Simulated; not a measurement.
# Ni2N4, PBE0: a self-consistent calculation at fixed positions

Program: an electronic-structure code (development build), plane waves with its own PAW datasets. The cell is a known structure type with other elements put in, then strained and with its atoms displaced. It was generated, and needn't be a real material.

## Input

Lengths are in Å, energies in eV and positions fractional. Keys for the starting density, mixing and convergence are left out.

```yaml
crystal:
  lattice:
    - [4.59599, 0.162441, 0.117703]
    - [0.162441, 4.407014, 0.019057]
    - [0.079941, 0.012943, 3.14985]
  atoms:
    - { symbol: Ni, position: [0.001238, 0.003434, 0.000861], spin: 2.0 }
    - { symbol: Ni, position: [0.496537, 0.494597, 0.49764], spin: 2.0 }
    - { symbol: "N", position: [0.310526, 0.308046, 0.014667] }
    - { symbol: "N", position: [0.197081, 0.797964, 0.494175] }
    - { symbol: "N", position: [0.690935, 0.681731, 0.005474] }
    - { symbol: "N", position: [0.808281, 0.194259, 0.496276] }
kpoints:
  mp_grid: { grid: [4, 4, 6], shift: [0, 0, 0] }
magnetization:
  spin_polarized: true
scf:
  occupations: { method: fermi_dirac }
hamiltonian:
  pseudopotentials: { kind: paw }
  xc: pbe0
basis:
  ecutwfc: 420
```

## Result

- Free energy: -13201.1411 eV per cell, -2200.1902 eV per atom (its zero depends on the PAW datasets)
- Energy extrapolated to zero smearing: -13201.1378 eV per cell
- Valence electrons: 56
- k-points at the start of the run: 52
- Spin: collinear
- Total spin moment of the cell: about -2.0 μB

Electrons near each atom are the smooth valence density's integral over a sphere (radii in Å: Ni 1.38, N 1.02). The spheres may overlap, only waves up to 11 Å⁻¹ are summed, and the values aren't ionic charges. The spin moments are the program's own, from other spheres that don't overlap.

| Atom | Electrons | Spin moment, μB |
|---|---|---|
| Ni 1 | 18.24 | 0.63 |
| Ni 2 | 18.63 | 0.60 |
| N 3 | 4.51 | -1.07 |
| N 4 | 4.62 | 0.49 |
| N 5 | 4.48 | -1.09 |
| N 6 | 4.62 | -0.99 |

Long-wave Fourier components of the smooth valence density, as its integral over the cell times exp(-iG·r), in electrons:

| h k l | d, Å | Re | Im |
|---|---|---|---|
| 1 0 0 | 4.582 | -0.18 | -0.50 |
| 0 1 0 | 4.399 | -0.52 | -0.89 |
| 1 1 0 | 3.294 | 30.1 | 0.29 |
| 0 0 1 | 3.147 | -0.07 | -0.91 |
| 1 -1 0 | 3.065 | 28.6 | -0.01 |
| 1 0 1 | 2.657 | 20.9 | 0.41 |
| 0 1 1 | 2.566 | 20.7 | 0.25 |
| 0 1 -1 | 2.552 | 20.9 | -0.15 |
| 1 0 -1 | 2.535 | 20.9 | 0.03 |
| 1 1 1 | 2.323 | -8.41 | -1.30 |
| 2 0 0 | 2.291 | 15.7 | 0.46 |
| 1 1 -1 | 2.231 | -8.13 | -0.92 |
| 1 -1 1 | 2.229 | 8.29 | -0.46 |
| 0 2 0 | 2.199 | 15.4 | -0.09 |

This state isn't known to be the ground state.
